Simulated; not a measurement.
# OsGa, PBE: a self-consistent calculation at fixed positions

Program: an electronic-structure code (development build), plane waves with its own PAW datasets. The cell is a known structure type with other elements put in, then strained and with its atoms displaced. It was generated, and needn't be a real material.

## Input

Lengths are in Å, energies in eV and positions fractional. Keys for the starting density, mixing and convergence are left out.

```yaml
crystal:
  lattice:
    - [3.024587, 0.000636, -0.025417]
    - [0.000636, 3.016562, -0.001097]
    - [-0.025417, -0.001097, 3.049405]
  atoms:
    - { symbol: Os, position: [0.542305, 0.448375, 0.395182] }
    - { symbol: Ga, position: [0.072935, 0.994482, 0.984611] }
kpoints:
  mp_grid: { grid: [6, 6, 6], shift: [0.5, 0.0, 0.0] }
magnetization:
  spin_polarized: false
scf:
  occupations: { method: fermi_dirac }
  lower_state_search: "off"
hamiltonian:
  pseudopotentials: { kind: paw }
  xc: pbe
basis:
  ecutwfc: 420
```

## Result

- Free energy: -15166.8653 eV per cell, -7583.4327 eV per atom (its zero depends on the PAW datasets)
- Energy extrapolated to zero smearing: -15166.8385 eV per cell
- Valence electrons: 29
- k-points at the start of the run: 108
- Spin: not polarised

Electrons near each atom are the smooth valence density's integral over a sphere (radii in Å: Os 1.40, Ga 1.40). The spheres may overlap, only waves up to 11 Å⁻¹ are summed, and the values aren't ionic charges.

| Atom | Electrons |
|---|---|
| Os 1 | 15.05 |
| Ga 2 | 12.75 |

Long-wave Fourier components of the smooth valence density, as its integral over the cell times exp(-iG·r), in electrons:

| h k l | d, Å | Re | Im |
|---|---|---|---|
| 0 0 1 | 3.049 | 1.83 | -4.84 |
| 1 0 0 | 3.024 | -0.71 | -1.64 |
| 0 1 0 | 3.017 | 0.44 | -2.64 |
| 1 0 -1 | 2.165 | 9.79 | -8.55 |
| 0 1 -1 | 2.145 | 12.7 | -2.33 |
| 0 1 1 | 2.144 | 10.4 | 5.70 |
| 1 1 0 | 2.136 | 12.3 | -2.66 |
| 1 -1 0 | 2.135 | 11.2 | -6.62 |
| 1 0 1 | 2.130 | 12.0 | -0.40 |
| 1 1 -1 | 1.760 | 2.16 | -0.88 |
| 1 -1 -1 | 1.758 | 3.94 | 0.26 |
| 1 -1 1 | 1.740 | 1.87 | -2.65 |
| 1 1 1 | 1.740 | 2.96 | -4.49 |
| 0 0 2 | 1.524 | 6.02 | 3.63 |

This state isn't known to be the ground state.
